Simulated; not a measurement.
# Pd2Sb4, r2SCAN: a self-consistent calculation at fixed positions

Program: an electronic-structure code (development build), plane waves with its own PAW datasets. The cell is a known structure type with other elements put in, at an estimated volume. It was generated, and needn't be a real material.

## Input

Lengths are in Å, energies in eV and positions fractional. Keys for the starting density, mixing and convergence are left out.

```yaml
crystal:
  lattice:
    - [5.993195, 0.0, 0.0]
    - [0.0, 6.721172, 0.0]
    - [0.0, 0.0, 3.201325]
  atoms:
    - { symbol: Pd, position: [0.0, 0.0, 0.0] }
    - { symbol: Pd, position: [0.5, 0.5, 0.5] }
    - { symbol: Sb, position: [0.1812, 0.359, 0.0] }
    - { symbol: Sb, position: [0.8188, 0.641, 0.0] }
    - { symbol: Sb, position: [0.6812, 0.141, 0.5] }
    - { symbol: Sb, position: [0.3188, 0.859, 0.5] }
kpoints:
  mp_grid: { grid: [3, 3, 6], shift: [0.0, 0.5, 0.5] }
magnetization:
  spin_polarized: false
scf:
  occupations: { method: gaussian, width: 0.0145 }
  lower_state_search: "off"
hamiltonian:
  pseudopotentials: { kind: paw }
  xc: r2scan
basis:
  ecutwfc: 500
```

## Result

- Free energy: -39969.3174 eV per cell, -6661.5529 eV per atom (its zero depends on the PAW datasets)
- Energy extrapolated to zero smearing: -39969.3168 eV per cell
- Valence electrons: 96
- k-points at the start of the run: 12
- Spin: not polarised

Electrons near each atom are the smooth valence density's integral over a sphere (radii in Å: Pd 1.40, Sb 1.40). The spheres may overlap, only waves up to 11 Å⁻¹ are summed, and the values aren't ionic charges.

| Atom | Electrons |
|---|---|
| Pd 1 | 17.58 |
| Pd 2 | 17.58 |
| Sb 3 | 13.18 |
| Sb 4 | 13.18 |
| Sb 5 | 13.18 |
| Sb 6 | 13.18 |

Long-wave Fourier components of the smooth valence density, as the integral over the cell of the density times exp(-iG·r), in electrons:

| h k l | d, Å | Re | Im |
|---|---|---|---|
| 1 1 0 | 4.473 | 17.2 | 0.00 |
| 1 -1 0 | 4.473 | 17.2 | 0.00 |
| 0 2 0 | 3.361 | 17.6 | 0.00 |
| 2 0 0 | 2.997 | 0.38 | 0.00 |
| 1 2 0 | 2.931 | 30.8 | 0.00 |
| 1 -2 0 | 2.931 | -30.8 | 0.00 |
| 0 1 1 | 2.890 | 0.91 | 0.00 |
| 0 1 -1 | 2.890 | 0.91 | 0.00 |
| 1 0 1 | 2.824 | 36.3 | 0.00 |
| 1 0 -1 | 2.824 | 36.3 | 0.00 |
| 2 1 0 | 2.737 | -19.3 | 0.00 |
| 2 -1 0 | 2.737 | 19.3 | 0.00 |
| 1 1 1 | 2.603 | -21.9 | 0.00 |
| 1 1 -1 | 2.603 | -21.9 | 0.00 |

This state isn't known to be the ground state.
